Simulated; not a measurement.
# S2LaCa, PBE: a self-consistent calculation at fixed positions

Program: an electronic-structure code (development build), plane waves with its own PAW datasets. The cell is disordered. It was generated, and needn't be a real material.

## Input

Lengths are in Å, energies in eV and positions fractional. Keys for the starting density, mixing and convergence are left out.

```yaml
crystal:
  lattice:
    - [4.703158, 0.356077, 0.341014]
    - [0.475433, 6.040664, -0.023308]
    - [-0.23747, 0.331997, 4.053961]
  atoms:
    - { symbol: S, position: [0.164637, 0.295157, 0.311224] }
    - { symbol: S, position: [0.249437, 0.757275, 0.957617] }
    - { symbol: La, position: [0.718518, 0.950069, 0.358293] }
    - { symbol: Ca, position: [0.735931, 0.427553, 0.80755] }
kpoints:
  mp_grid: { grid: [4, 3, 5], shift: [0.0, 0.0, 0.0] }
magnetization:
  spin_polarized: false
scf:
  occupations: { method: fermi_dirac }
  lower_state_search: "off"
hamiltonian:
  pseudopotentials: { kind: paw }
  xc: pbe
basis:
  ecutwfc: 420
```

## Result

- Free energy: -9875.9712 eV per cell, -2468.9928 eV per atom (its zero depends on the PAW datasets)
- Energy extrapolated to zero smearing: -9875.9189 eV per cell
- Valence electrons: 33
- k-points at the start of the run: 31
- Spin: not polarised

Electrons near each atom are the smooth valence density's integral over a sphere (radii in Å: S 1.32, La 1.40, Ca 1.40). The spheres may overlap, only waves up to 11 Å⁻¹ are summed, and the values aren't ionic charges.

| Atom | Electrons |
|---|---|
| S 1 | 5.22 |
| S 2 | 5.19 |
| La 3 | 8.12 |
| Ca 4 | 8.41 |

Long-wave Fourier components of the smooth valence density, as its integral over the cell times exp(-iG·r), in electrons:

| h k l | d, Å | Re | Im |
|---|---|---|---|
| 0 1 0 | 5.973 | -0.78 | -0.95 |
| 1 0 0 | 4.673 | 0.35 | 5.69 |
| 0 0 1 | 4.064 | 1.08 | -0.74 |
| 1 1 0 | 3.986 | 0.79 | -1.93 |
| 0 1 1 | 3.476 | -4.53 | -5.55 |
| 1 -1 0 | 3.436 | -2.74 | 1.46 |
| 0 1 -1 | 3.255 | -4.18 | 9.77 |
| 1 0 1 | 3.080 | -3.88 | -3.45 |
| 1 0 -1 | 3.053 | 3.38 | -1.04 |
| 0 2 0 | 2.987 | 1.82 | 8.36 |
| 1 1 1 | 2.927 | 12.0 | 3.36 |
| 1 1 -1 | 2.771 | -1.03 | -9.81 |
| 1 2 0 | 2.710 | -6.57 | 9.34 |
| 1 -1 -1 | 2.669 | -11.7 | -0.60 |

This state isn't known to be the ground state.
